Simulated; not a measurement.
# Se6P2Ag2, PBE: a self-consistent calculation at fixed positions

Program: an electronic-structure code (development build), plane waves with its own PAW datasets. The cell is a known structure type with other elements put in, then strained and with its atoms displaced. It was generated, and needn't be a real material.

## Input

Lengths are in Å, energies in eV and positions fractional. Keys for the starting density, mixing and convergence are left out.

```yaml
crystal:
  lattice:
    - [5.835875, 3.663904, -0.004051]
    - [5.821875, -3.641477, 0.11597]
    - [1.571687, -3.557159, -5.52192]
  atoms:
    - { symbol: Se, position: [0.206773, 0.118059, 0.080418] }
    - { symbol: Se, position: [0.792558, 0.837213, 0.933114] }
    - { symbol: P, position: [0.367847, 0.914354, 0.406198] }
    - { symbol: P, position: [0.64418, 0.049731, 0.602105] }
    - { symbol: Se, position: [0.247408, 0.222814, 0.504838] }
    - { symbol: Se, position: [0.725149, 0.76946, 0.507291] }
    - { symbol: Se, position: [0.273011, 0.653115, 0.637135] }
    - { symbol: Se, position: [0.683301, 0.332299, 0.365078] }
    - { symbol: Ag, position: [0.264165, 0.781768, 0.976043] }
    - { symbol: Ag, position: [0.692973, 0.28278, 0.008564] }
kpoints:
  mp_grid: { grid: [3, 4, 3], shift: [0.0, 0.0, 0.5] }
magnetization:
  spin_polarized: false
scf:
  occupations: { method: methfessel_paxton, width: 0.0233 }
  lower_state_search: "off"
hamiltonian:
  pseudopotentials: { kind: paw }
  xc: pbe
basis:
  ecutwfc: 420
```

## Result

- Free energy: -49503.5170 eV per cell, -4950.3517 eV per atom (its zero depends on the PAW datasets)
- Energy extrapolated to zero smearing: -49503.5170 eV per cell
- Valence electrons: 144
- k-points at the start of the run: 19
- Spin: not polarised

Electrons near each atom are the smooth valence density's integral over a sphere (radii in Å: Se 1.40, P 1.39, Ag 1.40). The spheres may overlap, only waves up to 11 Å⁻¹ are summed, and the values aren't ionic charges.

| Atom | Electrons |
|---|---|
| Se 1 | 15.55 |
| Se 2 | 15.47 |
| P 3 | 5.98 |
| P 4 | 6.10 |
| Se 5 | 15.05 |
| Se 6 | 15.38 |
| Se 7 | 15.11 |
| Se 8 | 15.32 |
| Ag 9 | 17.92 |
| Ag 10 | 17.91 |

Long-wave Fourier components of the smooth valence density, as its integral over the cell times exp(-iG·r), in electrons:

| h k l | d, Å | Re | Im |
|---|---|---|---|
| 1 0 0 | 5.794 | -14.4 | -2.12 |
| 0 1 1 | 5.666 | -13.3 | 0.66 |
| 1 1 0 | 5.624 | 13.3 | -2.80 |
| 0 0 1 | 5.595 | 5.86 | 1.89 |
| 0 1 0 | 5.137 | 12.8 | 2.57 |
| 1 0 -1 | 5.015 | 1.90 | -1.95 |
| 1 1 1 | 4.620 | 10.2 | -5.07 |
| 1 -1 -1 | 3.651 | 3.53 | -10.6 |
| 1 1 -1 | 3.529 | 39.8 | -1.78 |
| 1 0 1 | 3.456 | 15.1 | 2.38 |
| 2 1 0 | 3.432 | -36.4 | -4.15 |
| 1 2 1 | 3.414 | -15.9 | -5.86 |
| 0 1 2 | 3.365 | 13.4 | 0.71 |
| 1 -1 0 | 3.105 | 0.03 | -10.7 |

This state isn't known to be the ground state.
